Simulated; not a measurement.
# Pt10Tb2, PBE: a self-consistent calculation at fixed positions

Program: an electronic-structure code (development build), plane waves with its own PAW datasets. The cell is a known structure type with other elements put in, at an estimated volume. It was generated, and needn't be a real material.

## Input

Lengths are in Å, energies in eV and positions fractional. Keys for the starting density, mixing and convergence are left out.

```yaml
crystal:
  lattice:
    - [5.34812367, 0.0, 4.30487677]
    - [-2.67406134, 4.63161263, 0.0]
    - [5.34812367, 0.0, -4.30487677]
  atoms:
    - { symbol: Pt, position: [0.16665, 0.6667, 0.16665] }
    - { symbol: Pt, position: [0.66665, 0.6667, 0.66665] }
    - { symbol: Pt, position: [0.3333, 0.3333, 0.3333] }
    - { symbol: Pt, position: [0.8333, 0.3333, 0.8333] }
    - { symbol: Pt, position: [0.0, 0.0, 0.5] }
    - { symbol: Pt, position: [0.5, 0.0, 0.0] }
    - { symbol: Pt, position: [0.0, 0.5, 0.5] }
    - { symbol: Pt, position: [0.5, 0.5, 0.0] }
    - { symbol: Pt, position: [0.25, 0.5, 0.75] }
    - { symbol: Pt, position: [0.75, 0.5, 0.25] }
    - { symbol: Tb, position: [0.0, 0.0, 0.0] }
    - { symbol: Tb, position: [0.5, 0.0, 0.5] }
kpoints:
  mp_grid: { grid: [3, 4, 3], shift: [0.0, 0.0, 0.0] }
magnetization:
  spin_polarized: true
scf:
  occupations: { method: fermi_dirac, width: 0.0416 }
hamiltonian:
  pseudopotentials: { kind: paw }
  xc: pbe
basis:
  ecutwfc: 420
```

## Result

- Free energy: -145125.3236 eV per cell, -12093.7770 eV per atom (its zero depends on the PAW datasets)
- Energy extrapolated to zero smearing: -145125.2855 eV per cell
- Valence electrons: 218
- k-points at the start of the run: 19 (the crystal's symmetry wasn't imposed)
- Spin: collinear

Electrons near each atom are the smooth valence density's integral over a sphere (radii in Å: Pt 1.40, Tb 1.40). The spheres may overlap, only waves up to 11 Å⁻¹ are summed, and the values aren't ionic charges. The spin moments are the program's own, from other spheres that don't overlap.

| Atom | Electrons | Spin moment, μB |
|---|---|---|
| Pt 1 | 17.20 | 0.01 |
| Pt 2 | 17.20 | 0.01 |
| Pt 3 | 17.20 | 0.01 |
| Pt 4 | 17.20 | 0.01 |
| Pt 5 | 17.21 | 0.01 |
| Pt 6 | 17.21 | 0.01 |
| Pt 7 | 17.21 | 0.01 |
| Pt 8 | 17.21 | 0.01 |
| Pt 9 | 17.20 | 0.01 |
| Pt 10 | 17.20 | 0.01 |
| Tb 11 | 16.64 | 5.82 |
| Tb 12 | 16.64 | 5.82 |

Long-wave Fourier components of the smooth valence density, as its integral over the cell times exp(-iG·r), in electrons:

| h k l | d, Å | Re | Im |
|---|---|---|---|
| 0 1 0 | 4.632 | -27.9 | 0.00 |
| 1 0 1 | 4.632 | -27.9 | -0.01 |
| 1 -1 1 | 4.632 | -27.9 | -0.01 |
| 1 0 -1 | 4.305 | 1.11 | 0.00 |
| 1 1 -1 | 3.153 | 23.8 | 0.00 |
| 1 -1 -1 | 3.153 | 23.8 | 0.00 |
| 0 0 2 | 3.153 | 23.8 | -0.01 |
| 2 0 0 | 3.153 | 23.8 | -0.01 |
| 0 1 -2 | 3.153 | 23.8 | 0.01 |
| 2 -1 0 | 3.153 | 23.8 | -0.01 |
| 1 1 1 | 2.674 | 39.7 | 0.01 |
| 1 -2 1 | 2.674 | 39.7 | 0.01 |
| 2 -1 2 | 2.674 | 39.7 | 0.02 |
| 0 2 0 | 2.316 | 50.0 | 0.00 |

This state isn't known to be the ground state. An open f shell has many self-consistent states, and a run often ends in a higher one.
